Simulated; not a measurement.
# PbCuY, ωPBEh: a self-consistent calculation at fixed positions

Program: an electronic-structure code (development build), plane waves with its own PAW datasets. The cell is a known structure type with other elements put in, then strained and with its atoms displaced. It was generated, and needn't be a real material.

## Input

Lengths are in Å, energies in eV and positions fractional. Keys for the starting density, mixing and convergence are left out.

```yaml
crystal:
  lattice:
    - [-0.007735, 3.319454, 3.26299]
    - [3.433274, 0.023826, 3.23143]
    - [3.412127, 3.266746, 0.044973]
  atoms:
    - { symbol: Pb, position: [0.013271, 0.979652, 0.962727] }
    - { symbol: Cu, position: [0.251548, 0.149959, 0.396596], spin: 1.0 }
    - { symbol: "Y", position: [0.517137, 0.467065, 0.508873] }
kpoints:
  mp_grid: { grid: [3, 3, 3], shift: [0, 0, 0] }
magnetization:
  spin_polarized: true
scf:
  occupations: { method: fermi_dirac }
hamiltonian:
  pseudopotentials: { kind: paw }
  xc: wpbeh
basis:
  ecutwfc: 420
```

## Result

The hybrid ran on the mesh above. Its free energy and density were then corrected to a 5×5×5 mesh, by adding the change that a PBE run showed between the two meshes.

- Free energy: -22372.1208 eV per cell, -7457.3736 eV per atom (its zero depends on the PAW datasets)
- Valence electrons: 44
- k-points at the start of the run: 14
- Spin: collinear, with every site's spin moment under 0.01 μB

Electrons near each atom are the smooth valence density's integral over a sphere (radii in Å: Pb 1.40, Cu 1.40, Y 1.40). The spheres may overlap, only waves up to 11 Å⁻¹ are summed, and the values aren't ionic charges.

| Atom | Electrons |
|---|---|
| Pb 1 | 12.41 |
| Cu 2 | 18.98 |
| Y 3 | 8.83 |

Long-wave Fourier components of the smooth valence density, as the integral over the cell of the density times exp(-iG·r), in electrons:

| h k l | d, Å | Re | Im |
|---|---|---|---|
| 1 0 0 | 3.856 | 2.65 | -16.1 |
| 1 1 1 | 3.844 | 7.19 | 17.6 |
| 0 1 0 | 3.804 | 12.2 | -13.1 |
| 0 0 1 | 3.772 | -10.2 | -7.15 |
| 0 1 1 | 3.426 | -0.88 | 8.38 |
| 1 0 1 | 3.280 | 4.66 | 12.5 |
| 1 1 0 | 3.224 | 1.32 | -7.84 |
| 1 -1 0 | 2.380 | 19.4 | -10.0 |
| 1 1 2 | 2.359 | 12.9 | -9.40 |
| 1 2 1 | 2.353 | 20.8 | 7.21 |
| 1 0 -1 | 2.343 | 16.7 | 8.21 |
| 2 1 1 | 2.327 | 21.0 | -3.10 |
| 0 1 -1 | 2.273 | 8.80 | 12.9 |
| 1 -1 -1 | 2.053 | -2.26 | 9.99 |

This state isn't known to be the ground state.
